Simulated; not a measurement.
# SnMg2, PBE: a self-consistent calculation at fixed positions

Program: an electronic-structure code (development build), plane waves with its own PAW datasets. The cell is disordered. It was generated, and needn't be a real material.

## Input

Lengths are in Å, energies in eV and positions fractional. Keys for the starting density, mixing and convergence are left out.

```yaml
crystal:
  lattice:
    - [4.526322, -0.226141, 0.082716]
    - [-0.562207, 3.858961, -1.843884]
    - [-0.107343, 0.769004, 4.50527]
  atoms:
    - { symbol: Sn, position: [0.07276, 0.373, 0.76013] }
    - { symbol: Mg, position: [0.40029, 0.707351, 0.38438] }
    - { symbol: Mg, position: [0.557942, 0.107405, 0.009204] }
kpoints:
  mp_grid: { grid: [4, 5, 4], shift: [0.0, 0.0, 0.0] }
magnetization:
  spin_polarized: false
scf:
  occupations: { method: fermi_dirac }
  lower_state_search: "off"
hamiltonian:
  pseudopotentials: { kind: paw }
  xc: pbe
basis:
  ecutwfc: 420
```

## Result

- Free energy: -9870.9577 eV per cell, -3290.3192 eV per atom (its zero depends on the PAW datasets)
- Energy extrapolated to zero smearing: -9870.9300 eV per cell
- Valence electrons: 34
- k-points at the start of the run: 42
- Spin: not polarised

Electrons near each atom are the smooth valence density's integral over a sphere (radii in Å: Sn 1.40, Mg 1.40). The spheres may overlap, only waves up to 11 Å⁻¹ are summed, and the values aren't ionic charges.

| Atom | Electrons |
|---|---|
| Sn 1 | 12.20 |
| Mg 2 | 8.90 |
| Mg 3 | 8.90 |

Long-wave Fourier components of the smooth valence density, as its integral over the cell times exp(-iG·r), in electrons:

| h k l | d, Å | Re | Im |
|---|---|---|---|
| 1 0 0 | 4.447 | -4.76 | -6.62 |
| 0 0 1 | 4.395 | 2.74 | 4.66 |
| 0 1 0 | 4.078 | -2.98 | -4.58 |
| 0 1 -1 | 3.509 | -4.18 | -5.10 |
| 1 -1 0 | 3.345 | -12.4 | 13.1 |
| 1 0 -1 | 3.235 | -3.01 | -6.49 |
| 1 0 1 | 3.027 | -0.88 | 16.9 |
| 1 -1 1 | 2.920 | -8.21 | -7.00 |
| 1 1 0 | 2.752 | -5.16 | -0.88 |
| 0 1 1 | 2.648 | 15.4 | -13.4 |
| 1 1 -1 | 2.614 | -7.52 | 18.4 |
| 1 -1 -1 | 2.462 | -2.12 | -5.81 |
| 2 0 0 | 2.223 | 10.1 | -2.85 |
| 0 1 -2 | 2.204 | 14.2 | 3.67 |

This state isn't known to be the ground state.
